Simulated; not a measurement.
# Cd4P6Cl2, r2SCAN with spin-orbit coupling: a self-consistent calculation at fixed positions

Program: an electronic-structure code (development build), plane waves with its own PAW datasets. The cell is a known structure type with other elements put in, then strained and with its atoms displaced. It was generated, and needn't be a real material.

## Input

Lengths are in Å, energies in eV and positions fractional. Keys for the starting density, mixing and convergence are left out.

```yaml
crystal:
  lattice:
    - [4.11823, 4.733791, 0.060643]
    - [4.027479, -4.653136, 0.034741]
    - [1.271022, -0.007675, -7.191166]
  atoms:
    - { symbol: Cd, position: [0.143659, 0.83999, 0.993284] }
    - { symbol: Cd, position: [0.873004, 0.161981, 0.492802] }
    - { symbol: Cd, position: [0.655272, 0.357746, 0.89621] }
    - { symbol: Cd, position: [0.358703, 0.646638, 0.400127] }
    - { symbol: P, position: [0.161003, 0.094041, 0.680388] }
    - { symbol: P, position: [0.067394, 0.187867, 0.212432] }
    - { symbol: P, position: [0.07109, 0.465706, 0.983389] }
    - { symbol: P, position: [0.431121, 0.022939, 0.501266] }
    - { symbol: P, position: [0.397695, 0.327949, 0.21549] }
    - { symbol: P, position: [0.356163, 0.409185, 0.71663] }
    - { symbol: Cl, position: [0.630644, 0.877542, 0.917267] }
    - { symbol: Cl, position: [0.866563, 0.590413, 0.430679] }
kpoints:
  mp_grid: { grid: [3, 3, 3], shift: [0.5, 0.5, 0.0] }
magnetization:
  noncollinear: true
  spin_orbit: true
scf:
  occupations: { method: fermi_dirac }
hamiltonian:
  pseudopotentials: { kind: paw_fr }
  xc: r2scan
basis:
  ecutwfc: 500
```

## Result

- Free energy: -39763.0187 eV per cell, -3313.5849 eV per atom (its zero depends on the PAW datasets)
- Energy extrapolated to zero smearing: -39763.0183 eV per cell
- Valence electrons: 124
- k-points at the start of the run: 14
- Spin: spinor wavefunctions, with every site's spin moment under 0.01 μB

Electrons near each atom are the smooth valence density's integral over a sphere (radii in Å: Cd 1.40, P 1.39, Cl 1.28). The spheres may overlap, only waves up to 11 Å⁻¹ are summed, and the values aren't ionic charges.

| Atom | Electrons |
|---|---|
| Cd 1 | 18.76 |
| Cd 2 | 18.91 |
| Cd 3 | 18.68 |
| Cd 4 | 18.77 |
| P 5 | 4.84 |
| P 6 | 4.90 |
| P 7 | 4.59 |
| P 8 | 4.52 |
| P 9 | 4.56 |
| P 10 | 4.56 |
| Cl 11 | 6.17 |
| Cl 12 | 6.19 |

Long-wave Fourier components of the smooth valence density, as its integral over the cell times exp(-iG·r), in electrons:

| h k l | d, Å | Re | Im |
|---|---|---|---|
| 0 0 1 | 7.205 | -1.28 | 0.95 |
| 1 0 0 | 6.166 | 2.19 | -5.05 |
| 0 1 0 | 6.045 | -4.12 | -4.97 |
| 1 0 1 | 4.994 | -14.2 | -6.29 |
| 0 1 1 | 4.947 | 12.0 | 10.7 |
| 1 -1 0 | 4.693 | -13.0 | 1.60 |
| 1 0 -1 | 4.427 | 12.0 | 0.50 |
| 0 1 -1 | 4.368 | -10.6 | 4.14 |
| 1 1 0 | 4.018 | 47.0 | -4.85 |
| 1 -1 -1 | 3.942 | -17.2 | -41.8 |
| 1 -1 1 | 3.923 | 13.8 | -41.9 |
| 1 1 1 | 3.781 | -0.74 | 7.65 |
| 0 0 2 | 3.603 | 40.0 | 33.9 |
| 1 1 -1 | 3.289 | 0.49 | 6.56 |

This state isn't known to be the ground state.
